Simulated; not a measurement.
# Hg2CuHf, PBE0: a self-consistent calculation at fixed positions

Program: an electronic-structure code (development build), plane waves with its own PAW datasets. The cell is strained, with displaced atoms. It was generated, and needn't be a real material.

## Input

Lengths are in Å, energies in eV and positions fractional. Keys for the starting density, mixing and convergence are left out.

```yaml
crystal:
  lattice:
    - [0.000223, 3.471796, 3.45129]
    - [3.46185, 0.012974, 3.438538]
    - [3.463452, 3.460646, 0.011373]
  atoms:
    - { symbol: Hg, position: [0.975216, 0.972965, 0.034435], spin: 0.0 }
    - { symbol: Hg, position: [0.752238, 0.788232, 0.721597], spin: 0.0 }
    - { symbol: Cu, position: [0.521114, 0.461499, 0.503295], spin: 1.0 }
    - { symbol: Hf, position: [0.265651, 0.246715, 0.192944], spin: 0.0 }
kpoints:
  mp_grid: { grid: [3, 3, 3], shift: [0, 0, 0] }
magnetization:
  spin_polarized: true
scf:
  occupations: { method: fermi_dirac, width: 0.0611 }
  lower_state_search: full
hamiltonian:
  pseudopotentials: { kind: paw }
  xc: pbe0
basis:
  ecutwfc: 420
```

## Result

- Free energy: -49970.1602 eV per cell, -12492.5401 eV per atom (its zero depends on the PAW datasets)
- Energy extrapolated to zero smearing: -49970.1600 eV per cell
- Valence electrons: 85
- Spin: collinear
- Total spin moment of the cell: about 0.3 μB

Electrons near each atom are the smooth valence density's integral over a sphere (radii in Å: Hg 1.40, Cu 1.40, Hf 1.40). The spheres may overlap, only waves up to 11 Å⁻¹ are summed, and the values aren't ionic charges. The spin moments are the program's own, from other spheres that don't overlap.

| Atom | Electrons | Spin moment, μB |
|---|---|---|
| Hg 1 | 18.75 | 0.02 |
| Hg 2 | 18.62 | 0.01 |
| Cu 3 | 18.39 | 0.04 |
| Hf 4 | 23.69 | 0.10 |

Long-wave Fourier components of the smooth valence density, as its integral over the cell times exp(-iG·r), in electrons:

| h k l | d, Å | Re | Im |
|---|---|---|---|
| 1 1 1 | 3.998 | -7.90 | 4.47 |
| 1 0 0 | 3.997 | -2.93 | -0.42 |
| 0 0 1 | 3.980 | 2.96 | -6.83 |
| 0 1 0 | 3.978 | 3.12 | -6.77 |
| 0 1 1 | 3.462 | -2.28 | -3.40 |
| 1 0 1 | 3.460 | -2.65 | -10.4 |
| 1 1 0 | 3.439 | -3.56 | 11.1 |
| 1 1 2 | 2.448 | 45.2 | 9.65 |
| 2 1 1 | 2.448 | 47.6 | 3.84 |
| 1 -1 0 | 2.447 | 46.9 | -4.42 |
| 1 0 -1 | 2.441 | 45.6 | -6.20 |
| 1 2 1 | 2.440 | 45.8 | 8.26 |
| 0 1 -1 | 2.431 | 45.1 | -1.77 |
| 2 1 2 | 2.090 | 2.32 | -1.52 |

This state isn't known to be the ground state.
